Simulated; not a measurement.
# SZr, PBE: a self-consistent calculation at fixed positions

Program: an electronic-structure code (development build), plane waves with its own PAW datasets. The cell is a known structure type with other elements put in, then strained and with its atoms displaced. It was generated, and needn't be a real material.

## Input

Lengths are in Å, energies in eV and positions fractional. Keys for the starting density, mixing and convergence are left out.

```yaml
crystal:
  lattice:
    - [-0.066547, 2.497943, 2.522693]
    - [2.478622, -0.032107, 2.488253]
    - [2.473668, 2.458549, -0.027153]
  atoms:
    - { symbol: S, position: [0.497245, 0.512234, 0.494035] }
    - { symbol: Zr, position: [0.009882, 0.991637, 0.990966] }
kpoints:
  mp_grid: { grid: [6, 6, 6], shift: [0.5, 0.0, 0.5] }
magnetization:
  spin_polarized: false
scf:
  occupations: { method: fermi_dirac }
  lower_state_search: "off"
hamiltonian:
  pseudopotentials: { kind: paw }
  xc: pbe
basis:
  ecutwfc: 420
```

## Result

- Free energy: -5088.4248 eV per cell, -2544.2124 eV per atom (its zero depends on the PAW datasets)
- Energy extrapolated to zero smearing: -5088.4040 eV per cell
- Valence electrons: 18
- k-points at the start of the run: 108
- Spin: not polarised

Electrons near each atom are the smooth valence density's integral over a sphere (radii in Å: S 1.32, Zr 1.40). The spheres may overlap, only waves up to 11 Å⁻¹ are summed, and the values aren't ionic charges.

| Atom | Electrons |
|---|---|
| S 1 | 5.89 |
| Zr 2 | 10.43 |

Long-wave Fourier components of the smooth valence density, as its integral over the cell times exp(-iG·r), in electrons:

| h k l | d, Å | Re | Im |
|---|---|---|---|
| 1 0 0 | 2.949 | 3.26 | -0.42 |
| 0 1 0 | 2.896 | 3.22 | 0.51 |
| 0 0 1 | 2.888 | 3.20 | 0.23 |
| 1 1 1 | 2.847 | 3.17 | 0.33 |
| 1 1 0 | 2.518 | 6.56 | -0.15 |
| 0 1 1 | 2.508 | 6.48 | 0.44 |
| 1 0 1 | 2.494 | 6.42 | 0.07 |
| 1 0 -1 | 1.799 | 2.90 | -0.29 |
| 1 -1 0 | 1.794 | 2.88 | -0.23 |
| 2 1 1 | 1.774 | 2.79 | -0.04 |
| 0 1 -1 | 1.770 | 2.77 | -0.06 |
| 1 2 1 | 1.756 | 2.68 | 0.18 |
| 1 1 2 | 1.744 | 2.62 | 0.24 |
| 1 -1 -1 | 1.535 | 1.53 | -0.25 |

This state isn't known to be the ground state.
